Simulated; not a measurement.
# F10As2, r2SCAN: a self-consistent calculation at fixed positions

Program: an electronic-structure code (development build), plane waves with its own PAW datasets. The cell matches entry 1540289 of the Crystallography Open Database, at 0.975 times its volume per atom.

## Input

Lengths are in Å, energies in eV and positions fractional. Keys for the starting density, mixing and convergence are left out.

```yaml
crystal:
  lattice:
    - [2.861462, 4.956195, 0.0]
    - [-2.861462, 4.956195, 0.0]
    - [0.0, 0.0, 6.360568]
  atoms:
    - { symbol: F, position: [0.3333, 0.3334, 0.9853] }
    - { symbol: F, position: [0.6666, 0.6667, 0.4853] }
    - { symbol: F, position: [0.3333, 0.3334, 0.5147] }
    - { symbol: F, position: [0.6667, 0.6667, 0.0147] }
    - { symbol: F, position: [0.1681, 0.1681, 0.25] }
    - { symbol: F, position: [0.8319, 0.3362, 0.75] }
    - { symbol: F, position: [0.6638, 0.1681, 0.25] }
    - { symbol: F, position: [0.8319, 0.8319, 0.75] }
    - { symbol: F, position: [0.1681, 0.6638, 0.25] }
    - { symbol: F, position: [0.3362, 0.8319, 0.75] }
    - { symbol: As, position: [0.3333, 0.3334, 0.25] }
    - { symbol: As, position: [0.6666, 0.6667, 0.75] }
kpoints:
  mp_grid: { grid: [4, 4, 3], shift: [0.0, 0.0, 0.0] }
magnetization:
  spin_polarized: false
scf:
  occupations: { method: fermi_dirac }
  lower_state_search: "off"
hamiltonian:
  pseudopotentials: { kind: paw }
  xc: r2scan
basis:
  ecutwfc: 500
```

## Result

- Free energy: -17824.0253 eV per cell, -1485.3354 eV per atom (its zero depends on the PAW datasets)
- Energy extrapolated to zero smearing: -17824.0253 eV per cell
- Valence electrons: 100
- k-points at the start of the run: 26
- Spin: not polarised

Electrons near each atom are the smooth valence density's integral over a sphere (radii in Å: F 0.96, As 1.40). The spheres may overlap, only waves up to 11 Å⁻¹ are summed, and the values aren't ionic charges.

| Atom | Electrons |
|---|---|
| F 1 | 6.82 |
| F 2 | 6.82 |
| F 3 | 6.82 |
| F 4 | 6.82 |
| F 5 | 6.83 |
| F 6 | 6.83 |
| F 7 | 6.83 |
| F 8 | 6.83 |
| F 9 | 6.83 |
| F 10 | 6.83 |
| As 11 | 18.32 |
| As 12 | 18.32 |

Long-wave Fourier components of the smooth valence density, as its integral over the cell times exp(-iG·r), in electrons:

| h k l | d, Å | Re | Im |
|---|---|---|---|
| 0 1 0 | 4.956 | -19.0 | 0.01 |
| 1 0 0 | 4.956 | -19.0 | -0.01 |
| 1 1 0 | 4.956 | -18.9 | 0.00 |
| 0 1 1 | 3.909 | -27.9 | 0.01 |
| 0 1 -1 | 3.909 | 27.9 | -0.01 |
| 1 0 1 | 3.909 | -27.9 | 0.00 |
| 1 0 -1 | 3.909 | 28.0 | 0.01 |
| 1 1 1 | 3.909 | 27.9 | 0.00 |
| 1 1 -1 | 3.909 | -28.0 | 0.00 |
| 0 0 2 | 3.180 | -31.2 | 0.00 |
| 1 -1 0 | 2.861 | 29.5 | 0.02 |
| 1 2 0 | 2.861 | 29.5 | -0.02 |
| 2 1 0 | 2.861 | 29.5 | 0.01 |
| 0 1 2 | 2.677 | -5.76 | 0.00 |

This state isn't known to be the ground state.
